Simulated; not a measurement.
# Rb2KF6Cr, RPBE +U: a self-consistent calculation at fixed positions

Program: an electronic-structure code (development build), plane waves with its own PAW datasets. The cell is a known structure type with other elements put in, at an estimated volume. It was generated, and needn't be a real material.

## Input

Lengths are in Å, energies in eV and positions fractional. Keys for the starting density, mixing and convergence are left out.

```yaml
crystal:
  lattice:
    - [0.0, 4.411005, 4.411005]
    - [4.411005, 0.0, 4.411005]
    - [4.411005, 4.411005, 0.0]
  atoms:
    - { symbol: Rb, position: [0.25, 0.25, 0.25] }
    - { symbol: Rb, position: [0.75, 0.75, 0.75] }
    - { symbol: K, position: [0.5, 0.5, 0.5] }
    - { symbol: F, position: [0.78, 0.22, 0.22] }
    - { symbol: F, position: [0.22, 0.78, 0.22] }
    - { symbol: F, position: [0.22, 0.78, 0.78] }
    - { symbol: F, position: [0.78, 0.22, 0.78] }
    - { symbol: F, position: [0.22, 0.22, 0.78] }
    - { symbol: F, position: [0.78, 0.78, 0.22] }
    - { symbol: Cr, position: [0.0, 0.0, 0.0] }
kpoints:
  mp_grid: { grid: [4, 4, 4], shift: [0.0, 0.0, 0.0] }
magnetization:
  spin_polarized: true
scf:
  occupations: { method: methfessel_paxton, width: 0.0205 }
hamiltonian:
  pseudopotentials: { kind: paw }
  xc: rpbe
  hubbard:
    projectors: all-electron-ortho-atomic
    sites: [{ species: Cr, l: d, u_eff: 6.96 }]
    double_counting: amf
basis:
  ecutwfc: 420
```

## Result

- Free energy: -16350.1460 eV per cell, -1635.0146 eV per atom (its zero depends on the PAW datasets)
- Energy extrapolated to zero smearing: -16350.1460 eV per cell
- Valence electrons: 83
- k-points at the start of the run: 36 (the crystal's symmetry wasn't imposed)
- Spin: collinear
- Total spin moment of the cell: about 1.0 μB

Electrons near each atom are the smooth valence density's integral over a sphere (radii in Å: Rb 1.40, K 1.40, F 0.96, Cr 1.40). The spheres may overlap, only waves up to 11 Å⁻¹ are summed, and the values aren't ionic charges. The spin moments are the program's own, from other spheres that don't overlap.

| Atom | Electrons | Spin moment, μB |
|---|---|---|
| Rb 1 | 7.46 | 0.00 |
| Rb 2 | 7.46 | 0.00 |
| K 3 | 7.97 | 0.00 |
| F 4 | 6.74 | 0.04 |
| F 5 | 6.74 | 0.01 |
| F 6 | 6.74 | 0.04 |
| F 7 | 6.74 | 0.01 |
| F 8 | 6.74 | 0.01 |
| F 9 | 6.74 | 0.01 |
| Cr 10 | 14.00 | 0.71 |

Eigenvalues of the Hubbard occupation matrices (spin up; spin down):

- Cr 10 3d: 0.07 0.19 0.21 0.98 0.98; 0.09 0.09 0.23 0.25 0.99

Long-wave Fourier components of the smooth valence density, as its integral over the cell times exp(-iG·r), in electrons:

| h k l | d, Å | Re | Im |
|---|---|---|---|
| 0 0 1 | 5.093 | 11.9 | 0.00 |
| 0 1 0 | 5.093 | 11.9 | 0.00 |
| 1 0 0 | 5.093 | 11.9 | 0.00 |
| 1 1 1 | 5.093 | 11.9 | 0.00 |
| 0 1 1 | 4.411 | 19.3 | 0.00 |
| 1 0 1 | 4.411 | 19.3 | 0.00 |
| 1 1 0 | 4.411 | 19.3 | 0.00 |
| 0 1 -1 | 3.119 | 13.7 | 0.00 |
| 1 0 -1 | 3.119 | 13.7 | 0.00 |
| 1 1 2 | 3.119 | 13.7 | 0.00 |
| 1 2 1 | 3.119 | 13.7 | 0.00 |
| 1 -1 0 | 3.119 | 13.7 | 0.00 |
| 2 1 1 | 3.119 | 13.7 | 0.00 |
| 0 1 2 | 2.660 | 2.27 | 0.00 |

This state isn't known to be the ground state.
